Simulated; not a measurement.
# Ba2In4Ni2, a composed functional: a self-consistent calculation at fixed positions

Program: an electronic-structure code (development build), plane waves with its own PAW datasets. The cell is a known structure type with other elements put in, then strained and with its atoms displaced. It was generated, and needn't be a real material.

## Input

Lengths are in Å, energies in eV and positions fractional. Keys for the starting density, mixing and convergence are left out.

```yaml
crystal:
  lattice:
    - [4.506035, -0.003802, -0.07122]
    - [2.257954, -5.810475, -0.013612]
    - [0.12949, 0.0308, -8.094919]
  atoms:
    - { symbol: Ba, position: [0.060783, 0.890245, 0.745061] }
    - { symbol: Ba, position: [0.940161, 0.10611, 0.253425] }
    - { symbol: In, position: [0.32911, 0.32295, 0.953624] }
    - { symbol: In, position: [0.658306, 0.6793, 0.446368] }
    - { symbol: In, position: [0.672528, 0.657561, 0.048012] }
    - { symbol: In, position: [0.328889, 0.341856, 0.566374] }
    - { symbol: Ni, position: [0.781871, 0.432713, 0.742786] }
    - { symbol: Ni, position: [0.206886, 0.572662, 0.263078] }
kpoints:
  mp_grid: { grid: [3, 2, 1], shift: [0, 0, 0] }
magnetization:
  spin_polarized: false
scf:
  occupations: { method: fermi_dirac }
hamiltonian:
  pseudopotentials: { kind: paw }
  xc:
    exchange: hjs_pbesol
    correlation: pbesol
    exx: { coeff: 0.303, omega: 0.209 }
basis:
  ecutwfc: 420
```

## Result

The hybrid ran on the mesh above. Its free energy and density were then corrected to a 4×3×3 mesh, by adding the change that a PBEsol run showed between the two meshes.

- Free energy: -45641.3277 eV per cell, -5705.1660 eV per atom (its zero depends on the PAW datasets)
- Valence electrons: 108
- k-points at the start of the run: 4
- Spin: not polarised

Electrons near each atom are the smooth valence density's integral over a sphere (radii in Å: Ba 1.40, In 1.40, Ni 1.38). The spheres may overlap, only waves up to 11 Å⁻¹ are summed, and the values aren't ionic charges.

| Atom | Electrons |
|---|---|
| Ba 1 | 7.37 |
| Ba 2 | 7.37 |
| In 3 | 11.44 |
| In 4 | 11.47 |
| In 5 | 11.43 |
| In 6 | 11.48 |
| Ni 7 | 17.53 |
| Ni 8 | 17.49 |

Long-wave Fourier components of the smooth valence density, as its integral over the cell times exp(-iG·r), in electrons:

| h k l | d, Å | Re | Im |
|---|---|---|---|
| 0 0 1 | 8.092 | -2.00 | 0.81 |
| 0 1 0 | 5.808 | -40.7 | 0.69 |
| 0 1 -1 | 4.736 | -16.4 | -1.04 |
| 0 1 1 | 4.702 | 18.7 | -2.61 |
| 1 1 0 | 4.202 | -3.14 | -0.12 |
| 1 0 0 | 4.197 | -1.56 | -0.12 |
| 0 0 2 | 4.046 | -11.8 | -0.23 |
| 1 0 1 | 3.776 | -15.7 | -0.46 |
| 1 1 1 | 3.771 | 15.1 | -0.91 |
| 1 1 -1 | 3.689 | -17.8 | -1.18 |
| 1 0 -1 | 3.677 | 15.1 | 1.79 |
| 0 1 -2 | 3.332 | 10.1 | -0.49 |
| 0 1 2 | 3.308 | 3.97 | 0.91 |
| 1 0 2 | 2.961 | -22.1 | 0.51 |

This state isn't known to be the ground state.
